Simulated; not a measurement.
# Nd2Fe2Si4, PBE: a self-consistent calculation at fixed positions

Program: an electronic-structure code (development build), plane waves with its own PAW datasets. The cell matches entry 1008443 of the Crystallography Open Database, at 0.974 times its volume per atom.

## Input

Lengths are in Å, energies in eV and positions fractional. Keys for the starting density, mixing and convergence are left out.

```yaml
crystal:
  lattice:
    - [4.036282, 0.0, 0.0]
    - [2.018141, -8.373897, 0.0]
    - [0.0, 0.0, -3.960948]
  atoms:
    - { symbol: Nd, position: [0.1035, 0.793, 0.75] }
    - { symbol: Nd, position: [0.8965, 0.207, 0.25] }
    - { symbol: Fe, position: [0.7503, 0.4994, 0.75] }
    - { symbol: Fe, position: [0.2497, 0.5006, 0.25] }
    - { symbol: Si, position: [0.461, 0.078, 0.75] }
    - { symbol: Si, position: [0.539, 0.922, 0.25] }
    - { symbol: Si, position: [0.319, 0.362, 0.75] }
    - { symbol: Si, position: [0.681, 0.638, 0.25] }
kpoints:
  mp_grid: { grid: [5, 2, 5], shift: [0.5, 0.0, 0.5] }
magnetization:
  spin_polarized: false
scf:
  occupations: { method: fermi_dirac }
  lower_state_search: "off"
hamiltonian:
  pseudopotentials: { kind: paw }
  xc: pbe
basis:
  ecutwfc: 420
```

## Result

- Free energy: -26168.6119 eV per cell, -3271.0765 eV per atom (its zero depends on the PAW datasets)
- Energy extrapolated to zero smearing: -26168.0625 eV per cell
- Valence electrons: 76
- k-points at the start of the run: 18
- Spin: not polarised

Electrons near each atom are the smooth valence density's integral over a sphere (radii in Å: Nd 1.40, Fe 1.40, Si 1.40). The spheres may overlap, only waves up to 11 Å⁻¹ are summed, and the values aren't ionic charges.

| Atom | Electrons |
|---|---|
| Nd 1 | 11.61 |
| Nd 2 | 11.61 |
| Fe 3 | 16.08 |
| Fe 4 | 16.08 |
| Si 5 | 3.63 |
| Si 6 | 3.63 |
| Si 7 | 3.89 |
| Si 8 | 3.89 |

Long-wave Fourier components of the smooth valence density, as its integral over the cell times exp(-iG·r), in electrons:

| h k l | d, Å | Re | Im |
|---|---|---|---|
| 0 1 0 | 8.374 | -22.3 | 0.00 |
| 0 2 0 | 4.187 | 12.7 | 0.00 |
| 1 0 0 | 3.924 | 8.58 | 0.00 |
| 1 1 0 | 3.924 | 8.58 | 0.00 |
| 0 1 1 | 3.581 | -11.2 | 0.00 |
| 0 1 -1 | 3.581 | 11.2 | 0.00 |
| 1 2 0 | 3.271 | -4.84 | 0.00 |
| 1 -1 0 | 3.271 | -4.84 | 0.00 |
| 0 2 1 | 2.877 | -6.77 | 0.00 |
| 0 2 -1 | 2.877 | 6.77 | 0.00 |
| 0 3 0 | 2.791 | -28.7 | 0.00 |
| 1 0 1 | 2.788 | -12.9 | 0.00 |
| 1 0 -1 | 2.788 | 12.9 | 0.00 |
| 1 1 1 | 2.788 | 12.9 | 0.00 |

This state isn't known to be the ground state.
